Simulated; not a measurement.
# Si2Pt2Sm, r2SCAN: a self-consistent calculation at fixed positions

Program: an electronic-structure code (development build), plane waves with its own PAW datasets. The cell is a known structure type with other elements put in, at an estimated volume. It was generated, and needn't be a real material.

## Input

Lengths are in Å, energies in eV and positions fractional. Keys for the starting density, mixing and convergence are left out.

```yaml
crystal:
  lattice:
    - [0.0, 4.287511, 0.0]
    - [4.287511, 0.0, 0.0]
    - [2.143755, 2.143755, -4.914571]
  atoms:
    - { symbol: Si, position: [0.375, 0.375, 0.25] }
    - { symbol: Si, position: [0.625, 0.625, 0.75] }
    - { symbol: Pt, position: [0.75, 0.25, 0.5] }
    - { symbol: Pt, position: [0.25, 0.75, 0.5] }
    - { symbol: Sm, position: [0.0, 0.0, 0.0] }
kpoints:
  mp_grid: { grid: [5, 5, 4], shift: [0.5, 0.5, 0.5] }
magnetization:
  spin_polarized: false
scf:
  occupations: { method: cold, width: 0.02 }
hamiltonian:
  pseudopotentials: { kind: paw }
  xc: r2scan
basis:
  ecutwfc: 500
```

## Result

- Free energy: -34610.0884 eV per cell, -6922.0177 eV per atom (its zero depends on the PAW datasets)
- Energy extrapolated to zero smearing: -34610.0886 eV per cell
- Valence electrons: 60
- k-points at the start of the run: 50 (the crystal's symmetry wasn't imposed)
- Spin: not polarised

Electrons near each atom are the smooth valence density's integral over a sphere (radii in Å: Si 1.40, Pt 1.40, Sm 1.40). The spheres may overlap, only waves up to 11 Å⁻¹ are summed, and the values aren't ionic charges.

| Atom | Electrons |
|---|---|
| Si 1 | 3.71 |
| Si 2 | 3.71 |
| Pt 3 | 17.22 |
| Pt 4 | 17.22 |
| Sm 5 | 13.66 |

Long-wave Fourier components of the smooth valence density, as its integral over the cell times exp(-iG·r), in electrons:

| h k l | d, Å | Re | Im |
|---|---|---|---|
| 0 0 1 | 4.915 | -17.3 | 0.00 |
| 0 1 0 | 3.930 | 8.09 | 0.00 |
| 1 0 0 | 3.930 | 8.09 | 0.00 |
| 0 1 1 | 3.930 | 8.09 | 0.00 |
| 1 0 1 | 3.930 | 8.09 | 0.00 |
| 1 -1 0 | 3.032 | -11.1 | 0.00 |
| 1 1 1 | 3.032 | -11.1 | 0.00 |
| 0 1 -1 | 2.603 | 8.30 | 0.00 |
| 1 0 -1 | 2.603 | 8.29 | 0.00 |
| 0 1 2 | 2.603 | 8.30 | 0.00 |
| 1 0 2 | 2.603 | 8.29 | 0.00 |
| 1 1 0 | 2.580 | 25.9 | 0.00 |
| 1 -1 1 | 2.580 | 25.9 | 0.00 |
| 1 -1 -1 | 2.580 | 25.9 | 0.00 |

This state isn't known to be the ground state.
